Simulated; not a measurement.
# O2Cu2Na2, PBE0: a self-consistent calculation at fixed positions

Program: an electronic-structure code (development build), plane waves with its own PAW datasets. The cell is a known structure type with other elements put in, then strained and with its atoms displaced. It was generated, and needn't be a real material.

## Input

Lengths are in Å, energies in eV and positions fractional. Keys for the starting density, mixing and convergence are left out.

```yaml
crystal:
  lattice:
    - [5.184248, 0.005233, -0.018864]
    - [2.587583, -4.513192, -0.016639]
    - [0.016264, -0.007161, -4.460482]
  atoms:
    - { symbol: O, position: [0.874085, 0.248074, 0.752446] }
    - { symbol: O, position: [0.12935, 0.736531, 0.237524] }
    - { symbol: Cu, position: [0.003568, 0.994645, 0.000623] }
    - { symbol: Cu, position: [0.999855, 0.998694, 0.509932] }
    - { symbol: Na, position: [0.338318, 0.331951, 0.750627] }
    - { symbol: Na, position: [0.679216, 0.651913, 0.257275] }
kpoints:
  mp_grid: { grid: [2, 2, 2], shift: [0, 0, 0] }
magnetization:
  spin_polarized: false
scf:
  occupations: { method: fermi_dirac }
hamiltonian:
  pseudopotentials: { kind: paw }
  xc: pbe0
basis:
  ecutwfc: 420
```

## Result

The hybrid ran on the mesh above. Its free energy and density were then corrected to a 4×4×4 mesh, by adding the change that a PBE run showed between the two meshes.

- Free energy: -17353.8246 eV per cell, -2892.3041 eV per atom (its zero depends on the PAW datasets)
- Valence electrons: 68
- k-points at the start of the run: 8
- Spin: not polarised

Electrons near each atom are the smooth valence density's integral over a sphere (radii in Å: O 0.95, Cu 1.40, Na 1.40). The spheres may overlap, only waves up to 11 Å⁻¹ are summed, and the values aren't ionic charges.

| Atom | Electrons |
|---|---|
| O 1 | 6.10 |
| O 2 | 5.98 |
| Cu 3 | 21.19 |
| Cu 4 | 20.77 |
| Na 5 | 8.15 |
| Na 6 | 8.16 |

Long-wave Fourier components of the smooth valence density, as the integral over the cell of the density times exp(-iG·r), in electrons:

| h k l | d, Å | Re | Im |
|---|---|---|---|
| 0 1 0 | 4.516 | 24.7 | 0.27 |
| 1 0 0 | 4.500 | 33.8 | -0.05 |
| 1 1 0 | 4.492 | 33.6 | 0.67 |
| 0 0 1 | 4.460 | 0.23 | 0.98 |
| 0 1 1 | 3.179 | 20.9 | 2.31 |
| 1 1 1 | 3.178 | -4.69 | 1.74 |
| 1 0 1 | 3.175 | 5.60 | -0.58 |
| 0 1 -1 | 3.168 | -20.6 | -1.51 |
| 1 0 -1 | 3.160 | -4.74 | -1.16 |
| 1 1 -1 | 3.153 | 5.59 | -0.64 |
| 1 -1 0 | 2.606 | 33.4 | -1.82 |
| 1 2 0 | 2.601 | 33.5 | 0.89 |
| 2 1 0 | 2.592 | 47.4 | -0.54 |
| 0 2 0 | 2.258 | 13.0 | -0.14 |

This state isn't known to be the ground state.
